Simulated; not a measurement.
# Zn4Si2O8, BLYP: a self-consistent calculation at fixed positions

Program: an electronic-structure code (development build), plane waves with its own PAW datasets. The cell is a slab in vacuum. It was generated, and needn't be a real material.

## Input

Lengths are in Å, energies in eV and positions fractional. Keys for the starting density, mixing and convergence are left out.

```yaml
crystal:
  lattice:
    - [5.966159, 0.0, 0.0]
    - [-2.557032, -5.3674, 0.0]
    - [0.0, 0.0, 21.47870034]
  atoms:
    - { symbol: Zn, position: [0.123722, 0.186537, 0.47948194] }
    - { symbol: Zn, position: [0.136592, 0.693316, 0.41514225] }
    - { symbol: Zn, position: [0.694066, 0.583972, 0.5254851] }
    - { symbol: Zn, position: [0.237812, 0.640114, 0.60425911] }
    - { symbol: Si, position: [0.522956, 0.473623, 0.39574089] }
    - { symbol: Si, position: [0.566603, 0.053867, 0.51111852] }
    - { symbol: O, position: [0.126577, 0.293628, 0.57625202] }
    - { symbol: O, position: [0.281882, 0.441231, 0.43489828] }
    - { symbol: O, position: [0.752752, 0.538152, 0.44208785] }
    - { symbol: O, position: [0.018646, 0.834231, 0.58133198] }
    - { symbol: O, position: [0.288062, 0.988403, 0.45987313] }
    - { symbol: O, position: [0.770418, 0.053645, 0.465818] }
    - { symbol: O, position: [0.512781, 0.817527, 0.55508317] }
    - { symbol: O, position: [0.607133, 0.291556, 0.5506724] }
kpoints:
  mp_grid: { grid: [4, 4, 1], shift: [0.0, 0.5, 0.0] }
magnetization:
  spin_polarized: false
scf:
  occupations: { method: fermi_dirac }
  lower_state_search: "off"
hamiltonian:
  pseudopotentials: { kind: paw }
  xc: blyp
efield:
  axis: 3
  dipole_correction: true
  amplitude: -0.11
basis:
  ecutwfc: 420
```

## Result

- Free energy: -19143.3754 eV per cell, -1367.3840 eV per atom (its zero depends on the PAW datasets)
- Energy extrapolated to zero smearing: -19143.2306 eV per cell
- Valence electrons: 104
- k-points at the start of the run: 8
- Spin: not polarised

Electrons near each atom are the smooth valence density's integral over a sphere (radii in Å: Zn 1.40, Si 1.40, O 0.95). The spheres may overlap, only waves up to 11 Å⁻¹ are summed, and the values aren't ionic charges.

| Atom | Electrons |
|---|---|
| Zn 1 | 12.45 |
| Zn 2 | 11.31 |
| Zn 3 | 12.24 |
| Zn 4 | 11.45 |
| Si 5 | 5.19 |
| Si 6 | 7.12 |
| O 7 | 5.38 |
| O 8 | 5.95 |
| O 9 | 5.84 |
| O 10 | 5.34 |
| O 11 | 5.76 |
| O 12 | 5.86 |
| O 13 | 5.85 |
| O 14 | 5.94 |

Long-wave Fourier components of the smooth valence density, as its integral over the cell times exp(-iG·r), in electrons:

| h k l | d, Å | Re | Im |
|---|---|---|---|
| 0 0 1 | 21.479 | -94.6 | 1.87 |
| 0 0 2 | 10.739 | 69.8 | -2.57 |
| 0 0 3 | 7.160 | -37.9 | 1.28 |
| 1 0 0 | 5.386 | 4.45 | -14.5 |
| 0 0 4 | 5.370 | 8.08 | 2.03 |
| 0 1 0 | 5.367 | -12.7 | 8.82 |
| 1 0 1 | 5.224 | -2.95 | 9.83 |
| 1 0 -1 | 5.224 | -4.00 | 12.1 |
| 0 1 1 | 5.207 | 7.28 | -5.96 |
| 0 1 -1 | 5.207 | 12.7 | -6.17 |
| 1 -1 0 | 5.036 | 1.78 | -1.49 |
| 1 -1 1 | 4.903 | -7.71 | 0.26 |
| 1 -1 -1 | 4.903 | 0.84 | 3.52 |
| 1 0 2 | 4.815 | 1.45 | 1.23 |

This state isn't known to be the ground state.
